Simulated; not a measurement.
# O2HgCs2, a composed functional: a self-consistent calculation at fixed positions

Program: an electronic-structure code (development build), plane waves with its own PAW datasets. The cell matches entry 1537428 of the Crystallography Open Database, at 0.997 times its volume per atom.

## Input

Lengths are in Å, energies in eV and positions fractional. Keys for the starting density, mixing and convergence are left out.

```yaml
crystal:
  lattice:
    - [-2.17258631, 2.17258631, 7.24694883]
    - [2.17258631, -2.17258631, 7.24694883]
    - [2.17258631, 2.17258631, -7.24694883]
  atoms:
    - { symbol: O, position: [0.136, 0.136, 0.0] }
    - { symbol: O, position: [0.864, 0.864, 0.0] }
    - { symbol: Hg, position: [0.0, 0.0, 0.0] }
    - { symbol: Cs, position: [0.343, 0.343, 0.0] }
    - { symbol: Cs, position: [0.657, 0.657, 0.0] }
kpoints:
  mp_grid: { grid: [4, 4, 6], shift: [0.5, 0.5, 0.5] }
magnetization:
  spin_polarized: false
scf:
  occupations: { method: methfessel_paxton, width: 0.135 }
  lower_state_search: "off"
hamiltonian:
  pseudopotentials: { kind: paw }
  xc:
    exchange: { pbe: { weight: 1.0, kappa: 0.467, mu: 0.1101 } }
    correlation: lda
basis:
  ecutwfc: 420
```

## Result

- Free energy: -26091.4739 eV per cell, -5218.2948 eV per atom (its zero depends on the PAW datasets)
- Energy extrapolated to zero smearing: -26091.4739 eV per cell
- Valence electrons: 50
- k-points at the start of the run: 30
- Spin: not polarised

Electrons near each atom are the smooth valence density's integral over a sphere (radii in Å: O 0.95, Hg 1.40, Cs 1.40). The spheres may overlap, only waves up to 11 Å⁻¹ are summed, and the values aren't ionic charges.

| Atom | Electrons |
|---|---|
| O 1 | 5.57 |
| O 2 | 5.57 |
| Hg 3 | 18.89 |
| Cs 4 | 6.71 |
| Cs 5 | 6.71 |

Long-wave Fourier components of the smooth valence density, as its integral over the cell times exp(-iG·r), in electrons:

| h k l | d, Å | Re | Im |
|---|---|---|---|
| 1 1 -1 | 7.247 | 10.8 | 0.00 |
| 0 1 0 | 4.162 | 17.0 | 0.00 |
| 0 1 -1 | 4.162 | 17.0 | 0.00 |
| 1 0 0 | 4.162 | 17.0 | 0.00 |
| 1 0 -1 | 4.162 | 17.0 | 0.00 |
| 2 2 -2 | 3.623 | -1.52 | 0.00 |
| 2 1 -2 | 3.231 | 12.0 | 0.00 |
| 1 2 -2 | 3.231 | 12.0 | 0.00 |
| 1 2 -1 | 3.231 | 12.0 | 0.00 |
| 2 1 -1 | 3.231 | 12.0 | 0.00 |
| 0 0 1 | 3.072 | 28.2 | 0.00 |
| 1 -1 0 | 3.072 | 28.2 | 0.00 |
| 0 2 -1 | 2.829 | 8.52 | 0.00 |
| 1 1 0 | 2.829 | 8.52 | 0.00 |

This state isn't known to be the ground state.
